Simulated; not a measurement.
# K2In2F8, r2SCAN: a self-consistent calculation at fixed positions

Program: an electronic-structure code (development build), plane waves with its own PAW datasets. The cell is a known structure type with other elements put in, at an estimated volume. It was generated, and needn't be a real material.

## Input

Lengths are in Å, energies in eV and positions fractional. Keys for the starting density, mixing and convergence are left out.

```yaml
crystal:
  lattice:
    - [5.21407, 0.0, 0.0]
    - [0.0, 5.21407, 0.0]
    - [0.0, 0.0, 6.384965]
  atoms:
    - { symbol: K, position: [0.0, 0.5, 0.5] }
    - { symbol: K, position: [0.5, 0.0, 0.5] }
    - { symbol: In, position: [0.0, 0.0, 0.0] }
    - { symbol: In, position: [0.5, 0.5, 0.0] }
    - { symbol: F, position: [0.2801, 0.2199, 0.0] }
    - { symbol: F, position: [0.7801, 0.2801, 0.0] }
    - { symbol: F, position: [0.7199, 0.7801, 0.0] }
    - { symbol: F, position: [0.2199, 0.7199, 0.0] }
    - { symbol: F, position: [0.0, 0.0, 0.2771] }
    - { symbol: F, position: [0.5, 0.5, 0.7229] }
    - { symbol: F, position: [0.0, 0.0, 0.7229] }
    - { symbol: F, position: [0.5, 0.5, 0.2771] }
kpoints:
  mp_grid: { grid: [4, 4, 3], shift: [0.5, 0.5, 0.5] }
magnetization:
  spin_polarized: false
scf:
  occupations: { method: fermi_dirac, width: 0.0613 }
  lower_state_search: "off"
hamiltonian:
  pseudopotentials: { kind: paw }
  xc: r2scan
basis:
  ecutwfc: 500
```

## Result

- Free energy: -20789.3326 eV per cell, -1732.4444 eV per atom (its zero depends on the PAW datasets)
- Energy extrapolated to zero smearing: -20789.3326 eV per cell
- Valence electrons: 100
- k-points at the start of the run: 6
- Spin: not polarised

Electrons near each atom are the smooth valence density's integral over a sphere (radii in Å: K 1.40, In 1.40, F 0.96). The spheres may overlap, only waves up to 11 Å⁻¹ are summed, and the values aren't ionic charges.

| Atom | Electrons |
|---|---|
| K 1 | 7.79 |
| K 2 | 7.79 |
| In 3 | 13.96 |
| In 4 | 13.96 |
| F 5 | 6.96 |
| F 6 | 6.96 |
| F 7 | 6.96 |
| F 8 | 6.96 |
| F 9 | 6.88 |
| F 10 | 6.88 |
| F 11 | 6.88 |
| F 12 | 6.88 |

Long-wave Fourier components of the smooth valence density, as the integral over the cell of the density times exp(-iG·r), in electrons:

| h k l | d, Å | Re | Im |
|---|---|---|---|
| 0 0 1 | 6.385 | 29.3 | 0.00 |
| 1 1 0 | 3.687 | 29.2 | 0.00 |
| 1 -1 0 | 3.687 | 29.2 | 0.00 |
| 1 1 1 | 3.193 | 21.7 | 0.00 |
| 1 1 -1 | 3.193 | 21.7 | 0.00 |
| 1 -1 1 | 3.193 | 21.7 | 0.00 |
| 1 -1 -1 | 3.193 | 21.7 | 0.00 |
| 0 0 2 | 3.192 | 27.7 | 0.00 |
| 0 2 0 | 2.607 | 23.6 | 0.00 |
| 2 0 0 | 2.607 | 23.6 | 0.00 |
| 0 2 1 | 2.414 | -16.8 | 0.00 |
| 0 2 -1 | 2.414 | -16.8 | 0.00 |
| 2 0 1 | 2.414 | -16.8 | 0.00 |
| 2 0 -1 | 2.414 | -16.8 | 0.00 |

This state isn't known to be the ground state.
